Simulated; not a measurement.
# Pb4Ga8O16, a composed functional: a self-consistent calculation at fixed positions

Program: an electronic-structure code (development build), plane waves with its own PAW datasets. The cell is a slab in vacuum. It was generated, and needn't be a real material.

## Input

Lengths are in Å, energies in eV and positions fractional. Keys for the starting density, mixing and convergence are left out.

```yaml
crystal:
  lattice:
    - [5.405962, 0.0, 0.0]
    - [-2.302744, -4.43501, 0.0]
    - [0.0, 0.0, 32.35716759]
  atoms:
    - { symbol: Pb, position: [0.996276, 0.953448, 0.39203187] }
    - { symbol: Pb, position: [0.934424, 0.925946, 0.6603036] }
    - { symbol: Pb, position: [0.940547, 0.980032, 0.26269296] }
    - { symbol: Pb, position: [0.876436, 0.907389, 0.52426375] }
    - { symbol: Ga, position: [0.300006, 0.617871, 0.44257234] }
    - { symbol: Ga, position: [0.212679, 0.515018, 0.71208195] }
    - { symbol: Ga, position: [0.581324, 0.219654, 0.47579155] }
    - { symbol: Ga, position: [0.496687, 0.109798, 0.73409687] }
    - { symbol: Ga, position: [0.33097, 0.598164, 0.34279027] }
    - { symbol: Ga, position: [0.251275, 0.53557, 0.60394464] }
    - { symbol: Ga, position: [0.632736, 0.290896, 0.31585964] }
    - { symbol: Ga, position: [0.547984, 0.191005, 0.57629992] }
    - { symbol: O, position: [0.327828, 0.947715, 0.44110837] }
    - { symbol: O, position: [0.254444, 0.881293, 0.70653511] }
    - { symbol: O, position: [0.564551, 0.581745, 0.47201531] }
    - { symbol: O, position: [0.499695, 0.505578, 0.73730704] }
    - { symbol: O, position: [0.348435, 0.956424, 0.34092126] }
    - { symbol: O, position: [0.255823, 0.894744, 0.60836015] }
    - { symbol: O, position: [0.62225, 0.613751, 0.30830878] }
    - { symbol: O, position: [0.534685, 0.544704, 0.57412267] }
    - { symbol: O, position: [0.931755, 0.270637, 0.45791886] }
    - { symbol: O, position: [0.843487, 0.213109, 0.72326102] }
    - { symbol: O, position: [0.968704, 0.313625, 0.32691509] }
    - { symbol: O, position: [0.883801, 0.26194, 0.59221658] }
    - { symbol: O, position: [0.33217, 0.487188, 0.38884935] }
    - { symbol: O, position: [0.270031, 0.42741, 0.65547249] }
    - { symbol: O, position: [0.622926, 0.128405, 0.26365674] }
    - { symbol: O, position: [0.525275, 0.057108, 0.52170749] }
kpoints:
  mp_grid: { grid: [4, 4, 1], shift: [0.0, 0.5, 0.0] }
magnetization:
  spin_polarized: false
scf:
  occupations: { method: gaussian, width: 0.0347 }
  lower_state_search: "off"
hamiltonian:
  pseudopotentials: { kind: paw }
  xc:
    exchange: { pbe: { weight: 1.0, kappa: 1.084, mu: 0.1402 } }
    correlation: pbesol
efield:
  axis: 3
  dipole_correction: true
  amplitude: 0.206
basis:
  ecutwfc: 420
```

## Result

- Free energy: -86176.4133 eV per cell, -3077.7290 eV per atom (its zero depends on the PAW datasets)
- Energy extrapolated to zero smearing: -86176.4133 eV per cell
- Valence electrons: 256
- k-points at the start of the run: 8
- Spin: not polarised

Electrons near each atom are the smooth valence density's integral over a sphere (radii in Å: Pb 1.40, Ga 1.40, O 0.95). The spheres may overlap, only waves up to 11 Å⁻¹ are summed, and the values aren't ionic charges.

| Atom | Electrons |
|---|---|
| Pb 1 | 11.78 |
| Pb 2 | 11.85 |
| Pb 3 | 11.90 |
| Pb 4 | 11.84 |
| Ga 5 | 14.04 |
| Ga 6 | 13.55 |
| Ga 7 | 13.97 |
| Ga 8 | 13.90 |
| Ga 9 | 14.31 |
| Ga 10 | 13.79 |
| Ga 11 | 14.01 |
| Ga 12 | 13.54 |
| O 13 | 5.94 |
| O 14 | 5.98 |
| O 15 | 5.74 |
| O 16 | 5.65 |
| O 17 | 5.76 |
| O 18 | 5.72 |
| O 19 | 5.82 |
| O 20 | 5.76 |
| O 21 | 5.63 |
| O 22 | 5.72 |
| O 23 | 5.71 |
| O 24 | 5.75 |
| O 25 | 5.90 |
| O 26 | 5.74 |
| O 27 | 5.62 |
| O 28 | 5.85 |

Long-wave Fourier components of the smooth valence density, as the integral over the cell of the density times exp(-iG·r), in electrons:

| h k l | d, Å | Re | Im |
|---|---|---|---|
| 0 0 1 | 32.357 | -154 | 3.92 |
| 0 0 2 | 16.179 | -14.4 | 2.37 |
| 0 0 3 | 10.786 | 53.4 | -7.35 |
| 0 0 4 | 8.089 | 13.8 | -2.60 |
| 0 0 5 | 6.471 | -34.3 | 12.2 |
| 0 0 6 | 5.393 | -15.6 | 5.69 |
| 1 0 0 | 4.798 | -28.0 | -16.0 |
| 1 0 1 | 4.746 | 37.4 | 8.93 |
| 1 0 -1 | 4.746 | 1.31 | 14.4 |
| 0 0 7 | 4.622 | 37.4 | -41.8 |
| 1 0 2 | 4.600 | -8.61 | -3.33 |
| 1 0 -2 | 4.600 | -7.11 | 11.3 |
| 0 1 0 | 4.435 | 6.72 | -17.9 |
| 1 -1 0 | 4.429 | -10.9 | 19.7 |

This state isn't known to be the ground state.
